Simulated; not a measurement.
# S4Na2Mo2, PBEsol: a self-consistent calculation at fixed positions

Program: an electronic-structure code (development build), plane waves with its own PAW datasets. The cell is a known structure type with other elements put in, at an estimated volume. It was generated, and needn't be a real material.

## Input

Lengths are in Å, energies in eV and positions fractional. Keys for the starting density, mixing and convergence are left out.

```yaml
crystal:
  lattice:
    - [0.0, 0.0, 5.420784]
    - [6.274055, 0.0, 0.0]
    - [3.137028, 5.435841, -2.710392]
  atoms:
    - { symbol: S, position: [0.865, 0.085, 0.23] }
    - { symbol: S, position: [0.635, 0.915, 0.77] }
    - { symbol: S, position: [0.135, 0.315, 0.77] }
    - { symbol: S, position: [0.365, 0.685, 0.23] }
    - { symbol: Na, position: [0.28, 0.72, 0.56] }
    - { symbol: Na, position: [0.72, 0.28, 0.44] }
    - { symbol: Mo, position: [0.0, 0.0, 0.0] }
    - { symbol: Mo, position: [0.5, 0.0, 0.0] }
kpoints:
  mp_grid: { grid: [4, 4, 4], shift: [0.0, 0.0, 0.0] }
magnetization:
  spin_polarized: false
scf:
  occupations: { method: fermi_dirac }
  lower_state_search: "off"
hamiltonian:
  pseudopotentials: { kind: paw }
  xc: pbesol
basis:
  ecutwfc: 420
```

## Result

- Free energy: -16290.6341 eV per cell, -2036.3293 eV per atom (its zero depends on the PAW datasets)
- Energy extrapolated to zero smearing: -16290.5741 eV per cell
- Valence electrons: 70
- k-points at the start of the run: 18
- Spin: not polarised

Electrons near each atom are the smooth valence density's integral over a sphere (radii in Å: S 1.32, Na 1.40, Mo 1.40). The spheres may overlap, only waves up to 11 Å⁻¹ are summed, and the values aren't ionic charges.

| Atom | Electrons |
|---|---|
| S 1 | 5.66 |
| S 2 | 5.66 |
| S 3 | 5.66 |
| S 4 | 5.66 |
| Na 5 | 8.47 |
| Na 6 | 8.47 |
| Mo 7 | 13.36 |
| Mo 8 | 13.33 |

Long-wave Fourier components of the smooth valence density, as its integral over the cell times exp(-iG·r), in electrons:

| h k l | d, Å | Re | Im |
|---|---|---|---|
| 0 0 1 | 5.436 | 10.5 | 0.00 |
| 0 1 1 | 5.434 | 24.3 | 0.00 |
| 0 1 0 | 5.434 | 24.3 | 0.00 |
| 1 0 0 | 4.851 | -2.84 | 0.00 |
| 1 0 -1 | 4.851 | -2.84 | 0.00 |
| 1 1 0 | 4.102 | 14.8 | 0.00 |
| 1 -1 -1 | 4.102 | 14.8 | 0.00 |
| 1 1 1 | 3.274 | -12.8 | -11.4 |
| 1 -1 -2 | 3.274 | -12.8 | -11.4 |
| 1 1 -1 | 3.274 | -12.8 | 11.4 |
| 1 -1 0 | 3.274 | -12.8 | 11.4 |
| 0 1 2 | 3.138 | 21.3 | 0.00 |
| 0 1 -1 | 3.138 | 21.3 | 0.00 |
| 0 2 1 | 3.137 | 20.6 | 0.00 |

This state isn't known to be the ground state.
